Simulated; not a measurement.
# SiInAg2, a composed functional: a self-consistent calculation at fixed positions

Program: an electronic-structure code (development build), plane waves with its own PAW datasets. The cell is a known structure type with other elements put in, then strained and with its atoms displaced. It was generated, and needn't be a real material.

## Input

Lengths are in Å, energies in eV and positions fractional. Keys for the starting density, mixing and convergence are left out.

```yaml
crystal:
  lattice:
    - [0.071901, 3.290841, 3.362347]
    - [3.423703, 0.023642, 3.410606]
    - [3.369692, 3.285089, 0.077653]
  atoms:
    - { symbol: Si, position: [0.521145, 0.442558, 0.505788] }
    - { symbol: In, position: [0.956118, 0.049503, 0.014354] }
    - { symbol: Ag, position: [0.260324, 0.272226, 0.251732] }
    - { symbol: Ag, position: [0.779126, 0.729671, 0.730394] }
kpoints:
  mp_grid: { grid: [3, 3, 3], shift: [0, 0, 0] }
magnetization:
  spin_polarized: false
scf:
  occupations: { method: fermi_dirac, width: 0.0127 }
hamiltonian:
  pseudopotentials: { kind: paw }
  xc: { exchange: pbesol, correlation: pbesol, exx: { coeff: 0.147 } }
basis:
  ecutwfc: 420
```

## Result

The hybrid ran on the mesh above. Its free energy and density were then corrected to a 5×5×5 mesh, by adding the change that a PBEsol run showed between the two meshes.

- Free energy: -21232.4288 eV per cell, -5308.1072 eV per atom (its zero depends on the PAW datasets)
- Valence electrons: 55
- k-points at the start of the run: 14
- Spin: not polarised

Electrons near each atom are the smooth valence density's integral over a sphere (radii in Å: Si 1.40, In 1.40, Ag 1.40). The spheres may overlap, only waves up to 11 Å⁻¹ are summed, and the values aren't ionic charges.

| Atom | Electrons |
|---|---|
| Si 1 | 3.03 |
| In 2 | 11.58 |
| Ag 3 | 18.16 |
| Ag 4 | 18.15 |

Long-wave Fourier components of the smooth valence density, as its integral over the cell times exp(-iG·r), in electrons:

| h k l | d, Å | Re | Im |
|---|---|---|---|
| 1 1 1 | 3.908 | 11.5 | -1.80 |
| 0 1 0 | 3.871 | 3.07 | -3.39 |
| 1 0 0 | 3.799 | 8.62 | 2.47 |
| 0 0 1 | 3.790 | 5.26 | -0.86 |
| 0 1 1 | 3.359 | -17.7 | -4.15 |
| 1 1 0 | 3.346 | -17.3 | 3.54 |
| 1 0 1 | 3.276 | -17.5 | 3.11 |
| 1 2 1 | 2.416 | 25.9 | -3.98 |
| 1 1 2 | 2.351 | 25.9 | -1.55 |
| 2 1 1 | 2.351 | 25.9 | -3.11 |
| 1 -1 0 | 2.339 | 24.8 | 0.75 |
| 0 1 -1 | 2.331 | 26.0 | -2.43 |
| 1 0 -1 | 2.327 | 25.3 | -1.56 |
| 1 2 2 | 2.046 | -1.62 | -2.35 |

This state isn't known to be the ground state.
